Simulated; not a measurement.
# PbS, r2SCAN: a self-consistent calculation at fixed positions

Program: an electronic-structure code (development build), plane waves with its own PAW datasets. The cell matches entry 5000087 of the Crystallography Open Database, at 0.975 times its volume per atom.

## Input

Lengths are in Å, energies in eV and positions fractional. Keys for the starting density, mixing and convergence are left out.

```yaml
crystal:
  lattice:
    - [0.0, 2.937245, 2.937245]
    - [2.937245, 0.0, 2.937245]
    - [2.937245, 2.937245, 0.0]
  atoms:
    - { symbol: Pb, position: [0.0, 0.0, 0.0] }
    - { symbol: S, position: [0.5, 0.5, 0.5] }
kpoints:
  mp_grid: { grid: [5, 5, 5], shift: [0.0, 0.0, 0.0] }
magnetization:
  spin_polarized: false
scf:
  occupations: { method: fermi_dirac }
  lower_state_search: "off"
hamiltonian:
  pseudopotentials: { kind: paw }
  xc: r2scan
basis:
  ecutwfc: 500
```

## Result

- Free energy: -12827.9875 eV per cell, -6413.9938 eV per atom (its zero depends on the PAW datasets)
- Energy extrapolated to zero smearing: -12827.9874 eV per cell
- Valence electrons: 20
- k-points at the start of the run: 10
- Spin: not polarised

Electrons near each atom are the smooth valence density's integral over a sphere (radii in Å: Pb 1.40, S 1.32). The spheres may overlap, only waves up to 11 Å⁻¹ are summed, and the values aren't ionic charges.

| Atom | Electrons |
|---|---|
| Pb 1 | 11.87 |
| S 2 | 5.30 |

Long-wave Fourier components of the smooth valence density, as its integral over the cell times exp(-iG·r), in electrons:

| h k l | d, Å | Re | Im |
|---|---|---|---|
| 0 0 1 | 3.392 | 5.14 | 0.00 |
| 0 1 0 | 3.392 | 5.14 | 0.00 |
| 1 0 0 | 3.392 | 5.14 | 0.00 |
| 1 1 1 | 3.392 | 5.14 | 0.00 |
| 0 1 1 | 2.937 | 9.88 | 0.00 |
| 1 0 1 | 2.937 | 9.88 | 0.00 |
| 1 1 0 | 2.937 | 9.88 | 0.00 |
| 0 1 -1 | 2.077 | 5.51 | 0.00 |
| 1 0 -1 | 2.077 | 5.51 | 0.00 |
| 1 1 2 | 2.077 | 5.51 | 0.00 |
| 1 2 1 | 2.077 | 5.51 | 0.00 |
| 1 -1 0 | 2.077 | 5.51 | 0.00 |
| 2 1 1 | 2.077 | 5.51 | 0.00 |
| 0 1 2 | 1.771 | 3.08 | 0.00 |

This state isn't known to be the ground state.
